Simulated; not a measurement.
# F2Rh2Cu2S2, r2SCAN: a self-consistent calculation at fixed positions

Program: an electronic-structure code (development build), plane waves with its own PAW datasets. The cell is a known structure type with other elements put in, at an estimated volume. It was generated, and needn't be a real material.

## Input

Lengths are in Å, energies in eV and positions fractional. Keys for the starting density, mixing and convergence are left out.

```yaml
crystal:
  lattice:
    - [3.53863698, 0.0, 0.0]
    - [0.0, 3.53863698, 0.0]
    - [0.0, 0.0, 7.74395985]
  atoms:
    - { symbol: F, position: [0.25, 0.75, 0.5] }
    - { symbol: F, position: [0.75, 0.25, 0.5] }
    - { symbol: Rh, position: [0.25, 0.25, 0.1708] }
    - { symbol: Rh, position: [0.75, 0.75, 0.8292] }
    - { symbol: Cu, position: [0.25, 0.75, 0.0] }
    - { symbol: Cu, position: [0.75, 0.25, 0.0] }
    - { symbol: S, position: [0.25, 0.25, 0.6646] }
    - { symbol: S, position: [0.75, 0.75, 0.3354] }
kpoints:
  mp_grid: { grid: [5, 5, 3], shift: [0.0, 0.0, 0.5] }
magnetization:
  spin_polarized: true
scf:
  occupations: { method: gaussian, width: 0.2765 }
hamiltonian:
  pseudopotentials: { kind: paw }
  xc: r2scan
basis:
  ecutwfc: 500
```

## Result

- Free energy: -29512.5880 eV per cell, -3689.0735 eV per atom (its zero depends on the PAW datasets)
- Energy extrapolated to zero smearing: -29512.4822 eV per cell
- Valence electrons: 98
- k-points at the start of the run: 12
- Spin: collinear, with every site's spin moment under 0.01 μB

Electrons near each atom are the smooth valence density's integral over a sphere (radii in Å: F 0.96, Rh 1.40, Cu 1.40, S 1.32). The spheres may overlap, only waves up to 11 Å⁻¹ are summed, and the values aren't ionic charges.

| Atom | Electrons |
|---|---|
| F 1 | 6.69 |
| F 2 | 6.69 |
| Rh 3 | 16.65 |
| Rh 4 | 16.65 |
| Cu 5 | 19.81 |
| Cu 6 | 19.81 |
| S 7 | 5.03 |
| S 8 | 5.03 |

Long-wave Fourier components of the smooth valence density, as its integral over the cell times exp(-iG·r), in electrons:

| h k l | d, Å | Re | Im |
|---|---|---|---|
| 0 0 1 | 7.744 | 32.5 | 0.00 |
| 0 0 2 | 3.872 | 26.9 | 0.00 |
| 0 1 1 | 3.219 | -15.1 | 0.00 |
| 0 1 -1 | 3.219 | 15.1 | 0.00 |
| 1 0 1 | 3.219 | -15.1 | 0.00 |
| 1 0 -1 | 3.219 | 15.1 | 0.00 |
| 0 1 2 | 2.612 | -19.1 | 0.00 |
| 0 1 -2 | 2.612 | 19.1 | 0.00 |
| 1 0 2 | 2.612 | -19.1 | 0.00 |
| 1 0 -2 | 2.612 | 19.1 | 0.00 |
| 0 0 3 | 2.581 | 2.14 | 0.00 |
| 1 1 0 | 2.502 | 14.9 | 0.00 |
| 1 -1 0 | 2.502 | -14.9 | 0.00 |
| 1 1 1 | 2.381 | 9.62 | 0.00 |

This state isn't known to be the ground state.
